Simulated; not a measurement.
# Al4I2La4, r2SCAN +U: a self-consistent calculation at fixed positions

Program: an electronic-structure code (development build), plane waves with its own PAW datasets. The cell matches entry 1535086 of the Crystallography Open Database, at 1.024 times its volume per atom.

## Input

Lengths are in Å, energies in eV and positions fractional. Keys for the starting density, mixing and convergence are left out.

```yaml
crystal:
  lattice:
    - [4.40686, 0.0, 0.0]
    - [-2.20343, 3.816452, 0.0]
    - [0.0, 0.0, 17.746183]
  atoms:
    - { symbol: Al, position: [0.6667, 0.3333, 0.006] }
    - { symbol: Al, position: [0.3334, 0.6667, 0.506] }
    - { symbol: Al, position: [0.6667, 0.3333, 0.494] }
    - { symbol: Al, position: [0.3333, 0.6666, 0.994] }
    - { symbol: I, position: [0.3333, 0.6667, 0.25] }
    - { symbol: I, position: [0.6666, 0.3333, 0.75] }
    - { symbol: La, position: [0.0, 0.0, 0.11982] }
    - { symbol: La, position: [0.0, 0.0, 0.61982] }
    - { symbol: La, position: [0.0, 0.0, 0.38018] }
    - { symbol: La, position: [0.0, 0.0, 0.88018] }
kpoints:
  mp_grid: { grid: [5, 5, 1], shift: [0.0, 0.0, 0.0] }
magnetization:
  spin_polarized: false
scf:
  occupations: { method: fermi_dirac }
  lower_state_search: "off"
hamiltonian:
  pseudopotentials: { kind: paw }
  xc: r2scan
  hubbard:
    projectors: all-electron-ortho-atomic
    sites: [{ species: La, l: d, u_eff: 1.1 }]
basis:
  ecutwfc: 500
```

## Result

- Free energy: -42281.9089 eV per cell, -4228.1909 eV per atom (its zero depends on the PAW datasets)
- Energy extrapolated to zero smearing: -42281.8230 eV per cell
- Valence electrons: 90
- k-points at the start of the run: 13
- Spin: not polarised

Electrons near each atom are the smooth valence density's integral over a sphere (radii in Å: Al 1.40, I 1.40, La 1.40). The spheres may overlap, only waves up to 11 Å⁻¹ are summed, and the values aren't ionic charges.

| Atom | Electrons |
|---|---|
| Al 1 | 2.23 |
| Al 2 | 2.23 |
| Al 3 | 2.23 |
| Al 4 | 2.23 |
| I 5 | 15.17 |
| I 6 | 15.17 |
| La 7 | 8.16 |
| La 8 | 8.16 |
| La 9 | 8.16 |
| La 10 | 8.16 |

Eigenvalues of the Hubbard occupation matrices (for one spin):

- La 7 5d: 0.19 0.19 0.23 0.23 0.28
- La 8 5d: 0.19 0.19 0.23 0.23 0.28
- La 9 5d: 0.19 0.19 0.23 0.23 0.28
- La 10 5d: 0.19 0.19 0.23 0.23 0.28

Long-wave Fourier components of the smooth valence density, as its integral over the cell times exp(-iG·r), in electrons:

| h k l | d, Å | Re | Im |
|---|---|---|---|
| 0 0 2 | 8.873 | -18.7 | 0.00 |
| 0 0 4 | 4.436 | 5.90 | 0.00 |
| 1 0 0 | 3.817 | 7.81 | 0.00 |
| 1 -1 0 | 3.817 | 7.81 | 0.00 |
| 0 1 0 | 3.817 | 7.82 | 0.00 |
| 1 0 1 | 3.731 | -20.4 | -0.01 |
| 1 0 -1 | 3.731 | 20.4 | 0.01 |
| 1 -1 1 | 3.731 | 20.4 | 0.01 |
| 1 -1 -1 | 3.731 | -20.4 | -0.01 |
| 0 1 1 | 3.731 | 20.4 | 0.00 |
| 0 1 -1 | 3.731 | -20.4 | 0.00 |
| 1 0 2 | 3.506 | 10.9 | 0.00 |
| 1 0 -2 | 3.506 | 10.9 | 0.00 |
| 1 -1 2 | 3.506 | 10.9 | 0.00 |

This state isn't known to be the ground state.
